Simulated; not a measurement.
# ZrRh3B2, a composed functional: a self-consistent calculation at fixed positions

Program: an electronic-structure code (development build), plane waves with its own PAW datasets. The cell is a known structure type with other elements put in, then strained and with its atoms displaced. It was generated, and needn't be a real material.

## Input

Lengths are in Å, energies in eV and positions fractional. Keys for the starting density, mixing and convergence are left out.

```yaml
crystal:
  lattice:
    - [2.491159, 4.25071, 0.009057]
    - [-2.533107, 4.274929, 0.032514]
    - [-0.014678, 0.015019, 3.140913]
  atoms:
    - { symbol: Zr, position: [0.001713, 0.987966, 0.003481] }
    - { symbol: Rh, position: [0.503532, 0.505217, 0.505534] }
    - { symbol: Rh, position: [0.493932, 0.003915, 0.509603] }
    - { symbol: Rh, position: [0.015803, 0.487453, 0.522001] }
    - { symbol: B, position: [0.332956, 0.334056, 0.990872] }
    - { symbol: B, position: [0.662109, 0.657, 0.996008] }
kpoints:
  mp_grid: { grid: [4, 4, 6], shift: [0.0, 0.5, 0.0] }
magnetization:
  spin_polarized: false
scf:
  occupations: { method: fermi_dirac }
  lower_state_search: "off"
hamiltonian:
  pseudopotentials: { kind: paw }
  xc:
    exchange: { pbe: { weight: 1.0, kappa: 0.649, mu: 0.2782 } }
    correlation: pbe
basis:
  ecutwfc: 420
```

## Result

- Free energy: -23850.4786 eV per cell, -3975.0798 eV per atom (its zero depends on the PAW datasets)
- Energy extrapolated to zero smearing: -23850.4481 eV per cell
- Valence electrons: 69
- k-points at the start of the run: 48
- Spin: not polarised

Electrons near each atom are the smooth valence density's integral over a sphere (radii in Å: Zr 1.40, Rh 1.40, B 1.15). The spheres may overlap, only waves up to 11 Å⁻¹ are summed, and the values aren't ionic charges.

| Atom | Electrons |
|---|---|
| Zr 1 | 10.10 |
| Rh 2 | 17.29 |
| Rh 3 | 17.15 |
| Rh 4 | 17.22 |
| B 5 | 3.45 |
| B 6 | 3.37 |

Long-wave Fourier components of the smooth valence density, as its integral over the cell times exp(-iG·r), in electrons:

| h k l | d, Å | Re | Im |
|---|---|---|---|
| 0 1 0 | 4.347 | -7.35 | -0.39 |
| 1 0 0 | 4.310 | -7.34 | -1.68 |
| 1 1 0 | 4.263 | -7.08 | -0.19 |
| 0 0 1 | 3.141 | -24.0 | 2.62 |
| 0 1 1 | 2.562 | 12.9 | -0.22 |
| 1 0 -1 | 2.542 | 12.7 | 0.73 |
| 1 1 1 | 2.540 | 12.7 | -0.95 |
| 1 0 1 | 2.534 | 13.0 | 1.22 |
| 0 1 -1 | 2.530 | 12.4 | 2.14 |
| 1 1 -1 | 2.517 | 12.6 | 2.34 |
| 1 -1 0 | 2.512 | -2.31 | 0.71 |
| 1 2 0 | 2.484 | -2.51 | 2.22 |
| 2 1 0 | 2.463 | -2.41 | 2.59 |
| 0 2 0 | 2.173 | 25.5 | 0.83 |

This state isn't known to be the ground state.
